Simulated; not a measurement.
# ZrRb2Cl6, r2SCAN: a self-consistent calculation at fixed positions

Program: an electronic-structure code (development build), plane waves with its own PAW datasets. The cell is disordered. It was generated, and needn't be a real material.

## Input

Lengths are in Å, energies in eV and positions fractional. Keys for the starting density, mixing and convergence are left out.

```yaml
crystal:
  lattice:
    - [6.854751, -0.114495, -0.592889]
    - [-1.273525, 6.998043, 0.568538]
    - [1.433156, 1.204728, 6.002298]
  atoms:
    - { symbol: Zr, position: [0.155304, 0.008811, 0.568635] }
    - { symbol: Rb, position: [0.727921, 0.214241, 0.326813] }
    - { symbol: Rb, position: [0.429906, 0.443104, 0.826948] }
    - { symbol: Cl, position: [0.552031, 0.669337, 0.271783] }
    - { symbol: Cl, position: [0.424953, 0.959139, 0.045805] }
    - { symbol: Cl, position: [0.927815, 0.276653, 0.78063] }
    - { symbol: Cl, position: [0.953214, 0.653921, 0.407095] }
    - { symbol: Cl, position: [0.051947, 0.654907, 0.989591] }
    - { symbol: Cl, position: [0.054934, 0.000855, 0.06645] }
kpoints:
  mp_grid: { grid: [3, 3, 3], shift: [0.5, 0.5, 0.0] }
magnetization:
  spin_polarized: false
scf:
  occupations: { method: fermi_dirac }
  lower_state_search: "off"
hamiltonian:
  pseudopotentials: { kind: paw }
  xc: r2scan
basis:
  ecutwfc: 500
```

## Result

- Free energy: -17257.1218 eV per cell, -1917.4580 eV per atom (its zero depends on the PAW datasets)
- Energy extrapolated to zero smearing: -17256.9754 eV per cell
- Valence electrons: 72
- k-points at the start of the run: 14
- Spin: not polarised

Electrons near each atom are the smooth valence density's integral over a sphere (radii in Å: Zr 1.40, Rb 1.40, Cl 1.28). The spheres may overlap, only waves up to 11 Å⁻¹ are summed, and the values aren't ionic charges.

| Atom | Electrons |
|---|---|
| Zr 1 | 9.50 |
| Rb 2 | 7.45 |
| Rb 3 | 7.44 |
| Cl 4 | 6.12 |
| Cl 5 | 6.12 |
| Cl 6 | 6.13 |
| Cl 7 | 6.11 |
| Cl 8 | 6.15 |
| Cl 9 | 6.16 |

Long-wave Fourier components of the smooth valence density, as the integral over the cell of the density times exp(-iG·r), in electrons:

| h k l | d, Å | Re | Im |
|---|---|---|---|
| 0 1 0 | 6.750 | 5.50 | 0.92 |
| 1 0 0 | 6.611 | 9.55 | -4.20 |
| 0 0 1 | 6.011 | 4.04 | -3.08 |
| 1 -1 0 | 5.421 | -0.28 | -9.41 |
| 0 1 1 | 5.211 | 8.30 | -0.92 |
| 1 0 1 | 4.955 | 5.75 | -0.20 |
| 1 1 0 | 4.240 | 11.5 | -7.12 |
| 1 -1 -1 | 4.126 | -1.66 | -1.20 |
| 1 0 -1 | 4.069 | -12.4 | -8.39 |
| 1 1 1 | 4.060 | -1.10 | 6.11 |
| 0 1 -1 | 4.003 | -9.36 | 5.14 |
| 1 -1 1 | 3.932 | -4.17 | 9.55 |
| 0 2 0 | 3.375 | 4.57 | -7.80 |
| 1 -2 0 | 3.351 | -6.66 | -9.16 |

This state isn't known to be the ground state.
